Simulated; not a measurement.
# BaMnO3, a composed functional: a self-consistent calculation at fixed positions

Program: an electronic-structure code (development build), plane waves with its own PAW datasets. The cell is a known structure type with other elements put in, at an estimated volume. It was generated, and needn't be a real material.

## Input

Lengths are in Å, energies in eV and positions fractional. Keys for the starting density, mixing and convergence are left out.

```yaml
crystal:
  lattice:
    - [3.95869756, 0.0, 0.0]
    - [0.0, 3.95869756, 0.0]
    - [0.0, 0.0, 3.97562159]
  atoms:
    - { symbol: Ba, position: [0.0, 0.0, 0.0] }
    - { symbol: Mn, position: [0.5, 0.5, 0.482], spin: 4.5 }
    - { symbol: O, position: [0.5, 0.5, 0.016] }
    - { symbol: O, position: [0.5, 0.0, 0.515] }
    - { symbol: O, position: [0.0, 0.5, 0.515] }
kpoints:
  mp_grid: { grid: [3, 3, 3], shift: [0, 0, 0] }
magnetization:
  spin_polarized: true
scf:
  occupations: { method: fermi_dirac }
hamiltonian:
  pseudopotentials: { kind: paw }
  xc:
    exchange: pbe
    correlation: pbe
    exx: { coeff: 0.146, omega: 0.296 }
basis:
  ecutwfc: 420
```

## Result

The hybrid ran on the mesh above. Its free energy and density were then corrected to a 5×5×5 mesh, by adding the change that a PBE run showed between the two meshes.

- Free energy: -11555.5575 eV per cell, -2311.1115 eV per atom (its zero depends on the PAW datasets)
- Valence electrons: 43
- k-points at the start of the run: 6
- Spin: collinear
- Total spin moment of the cell: about 3.1 μB

Electrons near each atom are the smooth valence density's integral over a sphere (radii in Å: Ba 1.40, Mn 1.40, O 0.95). The spheres may overlap, only waves up to 11 Å⁻¹ are summed, and the values aren't ionic charges. The spin moments are the program's own, from other spheres that don't overlap.

| Atom | Electrons | Spin moment, μB |
|---|---|---|
| Ba 1 | 7.45 | 0.00 |
| Mn 2 | 15.09 | 2.63 |
| O 3 | 5.68 | 0.03 |
| O 4 | 5.67 | 0.01 |
| O 5 | 5.67 | 0.01 |

Long-wave Fourier components of the smooth valence density, as the integral over the cell of the density times exp(-iG·r), in electrons:

| h k l | d, Å | Re | Im |
|---|---|---|---|
| 0 0 1 | 3.976 | -11.5 | -0.89 |
| 0 1 0 | 3.959 | -11.5 | 0.00 |
| 1 0 0 | 3.959 | -11.5 | 0.00 |
| 0 1 1 | 2.805 | 8.38 | 1.57 |
| 0 1 -1 | 2.805 | 8.38 | -1.57 |
| 1 0 1 | 2.805 | 8.38 | 1.57 |
| 1 0 -1 | 2.805 | 8.38 | -1.57 |
| 1 1 0 | 2.799 | 8.39 | 0.00 |
| 1 -1 0 | 2.799 | 8.39 | 0.00 |
| 1 1 1 | 2.289 | 4.05 | -2.03 |
| 1 1 -1 | 2.289 | 4.05 | 2.03 |
| 1 -1 1 | 2.289 | 4.05 | -2.03 |
| 1 -1 -1 | 2.289 | 4.05 | 2.03 |
| 0 0 2 | 1.988 | 16.9 | -0.08 |

This state isn't known to be the ground state. The atoms' spin moments are those before the correction to the finer mesh.
